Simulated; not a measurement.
# Y2I, a composed functional: a self-consistent calculation at fixed positions

Program: an electronic-structure code (development build), plane waves with its own PAW datasets. The cell is a known structure type with other elements put in, then strained and with its atoms displaced. It was generated, and needn't be a real material.

## Input

Lengths are in Å, energies in eV and positions fractional. Keys for the starting density, mixing and convergence are left out.

```yaml
crystal:
  lattice:
    - [2.117138, 3.762961, -0.06995]
    - [-2.198277, 3.809807, -0.014722]
    - [-2.267524, 1.200313, 7.376621]
  atoms:
    - { symbol: "Y", position: [0.256382, 0.491687, 0.811725] }
    - { symbol: "Y", position: [0.774409, 0.499363, 0.198574] }
    - { symbol: I, position: [0.008097, 0.97598, 0.993425] }
kpoints:
  mp_grid: { grid: [5, 5, 3], shift: [0.0, 0.0, 0.5] }
magnetization:
  spin_polarized: false
scf:
  occupations: { method: fermi_dirac }
  lower_state_search: "off"
hamiltonian:
  pseudopotentials: { kind: paw }
  xc: { exchange: { b88: 0.46, pbe: 0.54 }, correlation: pbe }
basis:
  ecutwfc: 420
```

## Result

- Free energy: -15232.0491 eV per cell, -5077.3497 eV per atom (its zero depends on the PAW datasets)
- Energy extrapolated to zero smearing: -15231.9880 eV per cell
- Valence electrons: 39
- k-points at the start of the run: 38
- Spin: not polarised

Electrons near each atom are the smooth valence density's integral over a sphere (radii in Å: Y 1.40, I 1.40). The spheres may overlap, only waves up to 11 Å⁻¹ are summed, and the values aren't ionic charges.

| Atom | Electrons |
|---|---|
| Y 1 | 9.00 |
| Y 2 | 8.90 |
| I 3 | 15.37 |

Long-wave Fourier components of the smooth valence density, as its integral over the cell times exp(-iG·r), in electrons:

| h k l | d, Å | Re | Im |
|---|---|---|---|
| 0 0 1 | 7.360 | 21.8 | 0.43 |
| 1 1 0 | 3.745 | 10.6 | 1.31 |
| 0 1 1 | 3.736 | 7.22 | 2.26 |
| 0 0 2 | 3.680 | 2.24 | 1.61 |
| 1 0 0 | 3.641 | 12.2 | -0.68 |
| 0 1 0 | 3.567 | -1.05 | 1.40 |
| 1 0 -1 | 3.556 | 0.18 | -0.35 |
| 1 1 1 | 3.555 | -0.46 | 2.85 |
| 1 1 -1 | 3.156 | 20.4 | 0.26 |
| 0 1 2 | 3.138 | 18.4 | 2.08 |
| 1 0 1 | 3.033 | 20.1 | -1.41 |
| 1 0 -2 | 2.891 | 2.57 | -1.07 |
| 0 1 -1 | 2.857 | 5.76 | 0.85 |
| 1 1 2 | 2.841 | 3.53 | 2.56 |

This state isn't known to be the ground state.
